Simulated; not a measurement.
# Sm2Rh5In9, r2SCAN: a self-consistent calculation at fixed positions

Program: an electronic-structure code (development build), plane waves with its own PAW datasets. The cell is a known structure type with other elements put in, at an estimated volume. It was generated, and needn't be a real material.

## Input

Lengths are in Å, energies in eV and positions fractional. Keys for the starting density, mixing and convergence are left out.

```yaml
crystal:
  lattice:
    - [0.0, 6.547, 0.0]
    - [6.547, 0.0, 0.0]
    - [3.2735, 3.2735, -7.180666]
  atoms:
    - { symbol: Sm, position: [0.5, 0.0, 0.0] }
    - { symbol: Sm, position: [0.0, 0.5, 0.0] }
    - { symbol: Rh, position: [0.1797, 0.1797, 0.6406] }
    - { symbol: Rh, position: [0.8203, 0.8203, 0.3594] }
    - { symbol: Rh, position: [0.75, 0.25, 0.5] }
    - { symbol: Rh, position: [0.25, 0.75, 0.5] }
    - { symbol: Rh, position: [0.5, 0.5, 0.0] }
    - { symbol: In, position: [0.4404, 0.4404, 0.6999] }
    - { symbol: In, position: [0.4404, 0.8597, 0.6999] }
    - { symbol: In, position: [0.8597, 0.8597, 0.6999] }
    - { symbol: In, position: [0.8597, 0.4404, 0.6999] }
    - { symbol: In, position: [0.5596, 0.1403, 0.3001] }
    - { symbol: In, position: [0.5596, 0.5596, 0.3001] }
    - { symbol: In, position: [0.1403, 0.5596, 0.3001] }
    - { symbol: In, position: [0.1403, 0.1403, 0.3001] }
    - { symbol: In, position: [0.0, 0.0, 0.0] }
kpoints:
  mp_grid: { grid: [3, 3, 3], shift: [0.0, 0.0, 0.5] }
magnetization:
  spin_polarized: false
scf:
  occupations: { method: gaussian, width: 0.0124 }
hamiltonian:
  pseudopotentials: { kind: paw }
  xc: r2scan
basis:
  ecutwfc: 500
```

## Result

- Free energy: -99095.9729 eV per cell, -6193.4983 eV per atom (its zero depends on the PAW datasets)
- Energy extrapolated to zero smearing: -99095.9724 eV per cell
- Valence electrons: 234
- k-points at the start of the run: 14 (the crystal's symmetry wasn't imposed)
- Spin: not polarised

Electrons near each atom are the smooth valence density's integral over a sphere (radii in Å: Sm 1.40, Rh 1.40, In 1.40). The spheres may overlap, only waves up to 11 Å⁻¹ are summed, and the values aren't ionic charges.

| Atom | Electrons |
|---|---|
| Sm 1 | 13.77 |
| Sm 2 | 13.77 |
| Rh 3 | 16.27 |
| Rh 4 | 16.27 |
| Rh 5 | 16.37 |
| Rh 6 | 16.37 |
| Rh 7 | 16.19 |
| In 8 | 11.71 |
| In 9 | 11.71 |
| In 10 | 11.71 |
| In 11 | 11.71 |
| In 12 | 11.71 |
| In 13 | 11.71 |
| In 14 | 11.71 |
| In 15 | 11.71 |
| In 16 | 11.63 |

Long-wave Fourier components of the smooth valence density, as its integral over the cell times exp(-iG·r), in electrons:

| h k l | d, Å | Re | Im |
|---|---|---|---|
| 0 0 1 | 7.181 | -24.5 | 0.00 |
| 0 1 0 | 5.957 | -4.17 | 0.00 |
| 0 1 1 | 5.957 | -4.17 | 0.00 |
| 1 0 0 | 5.957 | -4.17 | 0.00 |
| 1 0 1 | 5.957 | -4.17 | 0.00 |
| 1 1 1 | 4.629 | 5.20 | 0.00 |
| 1 -1 0 | 4.629 | 5.20 | 0.00 |
| 1 1 0 | 3.891 | 8.64 | 0.00 |
| 1 1 2 | 3.891 | 8.64 | 0.00 |
| 1 -1 1 | 3.891 | 8.64 | 0.00 |
| 1 -1 -1 | 3.891 | 8.64 | 0.00 |
| 0 1 2 | 3.864 | -11.2 | 0.00 |
| 0 1 -1 | 3.864 | -11.2 | 0.00 |
| 1 0 2 | 3.864 | -11.2 | 0.00 |

This state isn't known to be the ground state.
